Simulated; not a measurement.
# Sc6Sn2B2, a composed functional: a self-consistent calculation at fixed positions

Program: an electronic-structure code (development build), plane waves with its own PAW datasets. The cell is strained, with displaced atoms. It was generated, and needn't be a real material.

## Input

Lengths are in Å, energies in eV and positions fractional. Keys for the starting density, mixing and convergence are left out.

```yaml
crystal:
  lattice:
    - [9.262724, 0.00458, -0.002662]
    - [0.00229, 4.635073, -0.00584]
    - [-0.001331, -0.00584, 4.627944]
  atoms:
    - { symbol: Sc, position: [0.005735, 0.441815, 0.499987] }
    - { symbol: Sc, position: [0.522677, 0.518193, 0.486675] }
    - { symbol: Sc, position: [0.261617, 0.009163, 0.485396] }
    - { symbol: Sc, position: [0.738072, 0.931721, 0.513903] }
    - { symbol: Sc, position: [0.260321, 0.562562, 0.992689] }
    - { symbol: Sc, position: [0.758888, 0.503918, 0.99865] }
    - { symbol: Sn, position: [0.008917, 0.969247, 0.074269] }
    - { symbol: Sn, position: [0.481726, 0.092757, 0.962176] }
    - { symbol: B, position: [0.260891, 0.530792, 0.496875] }
    - { symbol: B, position: [0.734201, 0.518896, 0.566839] }
kpoints:
  mp_grid: { grid: [2, 4, 4], shift: [0.0, 0.5, 0.0] }
magnetization:
  spin_polarized: false
scf:
  occupations: { method: cold, width: 0.0374 }
  lower_state_search: "off"
hamiltonian:
  pseudopotentials: { kind: paw }
  xc: { exchange: b88, correlation: pbe }
basis:
  ecutwfc: 420
```

## Result

- Free energy: -25250.1808 eV per cell, -2525.0181 eV per atom (its zero depends on the PAW datasets)
- Energy extrapolated to zero smearing: -25250.1808 eV per cell
- Valence electrons: 100
- k-points at the start of the run: 16
- Spin: not polarised

Electrons near each atom are the smooth valence density's integral over a sphere (radii in Å: Sc 1.40, Sn 1.40, B 1.15). The spheres may overlap, only waves up to 11 Å⁻¹ are summed, and the values aren't ionic charges.

| Atom | Electrons |
|---|---|
| Sc 1 | 9.53 |
| Sc 2 | 9.87 |
| Sc 3 | 9.69 |
| Sc 4 | 9.86 |
| Sc 5 | 9.66 |
| Sc 6 | 9.75 |
| Sn 7 | 12.35 |
| Sn 8 | 12.37 |
| B 9 | 2.91 |
| B 10 | 3.32 |

Long-wave Fourier components of the smooth valence density, as its integral over the cell times exp(-iG·r), in electrons:

| h k l | d, Å | Re | Im |
|---|---|---|---|
| 1 0 0 | 9.263 | -1.94 | -1.16 |
| 0 1 0 | 4.635 | -1.26 | 1.31 |
| 2 0 0 | 4.631 | -0.15 | 0.10 |
| 0 0 1 | 4.628 | -1.00 | -1.66 |
| 1 1 0 | 4.147 | -0.27 | -0.32 |
| 1 -1 0 | 4.143 | 2.83 | -7.25 |
| 1 0 -1 | 4.141 | 2.64 | 4.21 |
| 1 0 1 | 4.139 | -1.39 | -8.85 |
| 0 1 -1 | 3.279 | 3.96 | 0.93 |
| 2 1 0 | 3.278 | 8.12 | -8.75 |
| 2 0 -1 | 3.275 | 7.06 | 8.75 |
| 2 -1 0 | 3.275 | 5.22 | 12.2 |
| 2 0 1 | 3.273 | 5.46 | 1.72 |
| 0 1 1 | 3.271 | 6.83 | -4.57 |

This state isn't known to be the ground state.
